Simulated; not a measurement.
# CuCo2B2, PBE: a self-consistent calculation at fixed positions

Program: an electronic-structure code (development build), plane waves with its own PAW datasets. The cell is a known structure type with other elements put in, at an estimated volume. It was generated, and needn't be a real material.

## Input

Lengths are in Å, energies in eV and positions fractional. Keys for the starting density, mixing and convergence are left out.

```yaml
crystal:
  lattice:
    - [0.0, 0.0, 3.019561]
    - [3.356651, -2.160221, 1.509781]
    - [3.356651, 2.160221, -1.509781]
  atoms:
    - { symbol: Cu, position: [0.0, 0.0, 0.0] }
    - { symbol: Co, position: [0.5, 0.7, 0.7] }
    - { symbol: Co, position: [0.5, 0.3, 0.3] }
    - { symbol: B, position: [0.8, 0.7, 0.3] }
    - { symbol: B, position: [0.2, 0.3, 0.7] }
kpoints:
  mp_grid: { grid: [7, 5, 5], shift: [0.0, 0.5, 0.5] }
magnetization:
  spin_polarized: false
scf:
  occupations: { method: fermi_dirac }
  lower_state_search: "off"
hamiltonian:
  pseudopotentials: { kind: paw }
  xc: pbe
basis:
  ecutwfc: 420
```

## Result

- Free energy: -17189.4400 eV per cell, -3437.8880 eV per atom (its zero depends on the PAW datasets)
- Energy extrapolated to zero smearing: -17189.3914 eV per cell
- Valence electrons: 59
- k-points at the start of the run: 54
- Spin: not polarised

Electrons near each atom are the smooth valence density's integral over a sphere (radii in Å: Cu 1.40, Co 1.39, B 1.15). The spheres may overlap, only waves up to 11 Å⁻¹ are summed, and the values aren't ionic charges.

| Atom | Electrons |
|---|---|
| Cu 1 | 19.78 |
| Co 2 | 17.15 |
| Co 3 | 17.15 |
| B 4 | 3.23 |
| B 5 | 3.23 |

Long-wave Fourier components of the smooth valence density, as its integral over the cell times exp(-iG·r), in electrons:

| h k l | d, Å | Re | Im |
|---|---|---|---|
| 0 0 1 | 3.633 | 6.08 | 0.00 |
| 0 1 0 | 3.633 | 6.08 | 0.00 |
| 0 1 1 | 3.357 | -3.09 | 0.00 |
| 1 0 -1 | 2.754 | 19.0 | 0.00 |
| 1 1 0 | 2.754 | 19.0 | 0.00 |
| 1 0 0 | 2.475 | -8.75 | 0.00 |
| 1 1 -1 | 2.475 | -8.75 | 0.00 |
| 0 1 -1 | 2.160 | 31.3 | 0.00 |
| 1 0 -2 | 1.992 | 27.0 | 0.00 |
| 1 1 1 | 1.992 | 27.0 | 0.00 |
| 1 2 0 | 1.992 | 27.0 | 0.00 |
| 1 -1 -1 | 1.992 | 27.0 | 0.00 |
| 0 2 1 | 1.987 | 26.3 | 0.00 |
| 0 1 2 | 1.987 | 26.3 | 0.00 |

This state isn't known to be the ground state.
